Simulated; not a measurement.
# Se4Sc4, a composed functional: a self-consistent calculation at fixed positions

Program: an electronic-structure code (development build), plane waves with its own PAW datasets. The cell is strained, with displaced atoms. It was generated, and needn't be a real material.

## Input

Lengths are in Å, energies in eV and positions fractional. Keys for the starting density, mixing and convergence are left out.

```yaml
crystal:
  lattice:
    - [-2.860603, 2.923973, 5.451459]
    - [2.75643, -2.807773, 5.341273]
    - [2.873353, 2.930709, 0.003007]
  atoms:
    - { symbol: Se, position: [0.214961, 0.282724, 0.976565] }
    - { symbol: Se, position: [0.231552, 0.707038, 0.533317] }
    - { symbol: Se, position: [0.717711, 0.28057, 0.501187] }
    - { symbol: Se, position: [0.797868, 0.71682, 0.981373] }
    - { symbol: Sc, position: [0.988739, 0.009143, 0.972054] }
    - { symbol: Sc, position: [0.967448, 0.460818, 0.514405] }
    - { symbol: Sc, position: [0.498923, 0.989437, 0.483464] }
    - { symbol: Sc, position: [0.535625, 0.530283, 0.062865] }
kpoints:
  mp_grid: { grid: [3, 3, 5], shift: [0.5, 0.0, 0.0] }
magnetization:
  spin_polarized: false
scf:
  occupations: { method: fermi_dirac, width: 0.0214 }
  lower_state_search: "off"
hamiltonian:
  pseudopotentials: { kind: paw }
  xc:
    exchange: { pbe: { weight: 1.0, kappa: 0.849, mu: 0.2318 } }
    correlation: lda
basis:
  ecutwfc: 420
```

## Result

- Free energy: -30714.6576 eV per cell, -3839.3322 eV per atom (its zero depends on the PAW datasets)
- Energy extrapolated to zero smearing: -30714.6542 eV per cell
- Valence electrons: 108
- k-points at the start of the run: 23
- Spin: not polarised

Electrons near each atom are the smooth valence density's integral over a sphere (radii in Å: Se 1.40, Sc 1.40). The spheres may overlap, only waves up to 11 Å⁻¹ are summed, and the values aren't ionic charges.

| Atom | Electrons |
|---|---|
| Se 1 | 15.19 |
| Se 2 | 15.16 |
| Se 3 | 15.38 |
| Se 4 | 15.33 |
| Sc 5 | 9.50 |
| Sc 6 | 9.85 |
| Sc 7 | 9.41 |
| Sc 8 | 9.66 |

Long-wave Fourier components of the smooth valence density, as the integral over the cell of the density times exp(-iG·r), in electrons:

| h k l | d, Å | Re | Im |
|---|---|---|---|
| 1 0 0 | 6.526 | 6.31 | 4.11 |
| 0 1 0 | 6.352 | -12.3 | -0.67 |
| 1 1 0 | 5.395 | -0.81 | -1.55 |
| 0 0 1 | 4.104 | -0.60 | 4.42 |
| 1 -1 0 | 4.011 | -1.68 | -2.36 |
| 1 0 1 | 3.501 | 11.1 | 6.73 |
| 0 1 -1 | 3.471 | 2.05 | 1.31 |
| 1 0 -1 | 3.448 | 4.64 | -6.14 |
| 0 1 1 | 3.423 | -0.15 | 3.84 |
| 2 1 0 | 3.317 | -1.34 | 2.74 |
| 1 1 1 | 3.268 | -21.6 | -4.31 |
| 1 1 -1 | 3.264 | -17.8 | -0.67 |
| 2 0 0 | 3.263 | -16.0 | -4.86 |
| 1 2 0 | 3.248 | -5.86 | 4.76 |

This state isn't known to be the ground state.
